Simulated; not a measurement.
# GaBi, PBE: a self-consistent calculation at fixed positions

Program: an electronic-structure code (development build), plane waves with its own PAW datasets. The cell is a known structure type with other elements put in, at an estimated volume. It was generated, and needn't be a real material.

## Input

Lengths are in Å, energies in eV and positions fractional. Keys for the starting density, mixing and convergence are left out.

```yaml
crystal:
  lattice:
    - [0.0, 3.159613, 3.159613]
    - [3.159613, 0.0, 3.159613]
    - [3.159613, 3.159613, 0.0]
  atoms:
    - { symbol: Ga, position: [0.0, 0.0, 0.0] }
    - { symbol: Bi, position: [0.25, 0.25, 0.25] }
kpoints:
  mp_grid: { grid: [5, 5, 5], shift: [0.0, 0.0, 0.0] }
magnetization:
  spin_polarized: false
scf:
  occupations: { method: cold, width: 0.0812 }
  lower_state_search: "off"
hamiltonian:
  pseudopotentials: { kind: paw }
  xc: pbe
basis:
  ecutwfc: 420
```

## Result

- Free energy: -16179.4443 eV per cell, -8089.7221 eV per atom (its zero depends on the PAW datasets)
- Energy extrapolated to zero smearing: -16179.4440 eV per cell
- Valence electrons: 28
- k-points at the start of the run: 10
- Spin: not polarised

Electrons near each atom are the smooth valence density's integral over a sphere (radii in Å: Ga 1.40, Bi 1.40). The spheres may overlap, only waves up to 11 Å⁻¹ are summed, and the values aren't ionic charges.

| Atom | Electrons |
|---|---|
| Ga 1 | 11.98 |
| Bi 2 | 12.97 |

Long-wave Fourier components of the smooth valence density, as its integral over the cell times exp(-iG·r), in electrons:

| h k l | d, Å | Re | Im |
|---|---|---|---|
| 0 1 0 | 3.648 | 9.99 | -9.52 |
| 1 0 0 | 3.648 | 9.99 | -9.52 |
| 1 1 1 | 3.648 | 9.99 | 9.52 |
| 0 0 1 | 3.648 | 9.99 | -9.52 |
| 0 1 1 | 3.160 | 0.97 | 0.00 |
| 1 0 1 | 3.160 | 0.97 | 0.00 |
| 1 1 0 | 3.160 | 0.97 | 0.00 |
| 0 1 -1 | 2.234 | 12.8 | 0.00 |
| 1 0 -1 | 2.234 | 12.8 | 0.00 |
| 1 1 2 | 2.234 | 12.8 | 0.00 |
| 1 2 1 | 2.234 | 12.8 | 0.00 |
| 1 -1 0 | 2.234 | 12.8 | 0.00 |
| 2 1 1 | 2.234 | 12.8 | 0.00 |
| 0 1 2 | 1.905 | 6.62 | 3.90 |

This state isn't known to be the ground state.
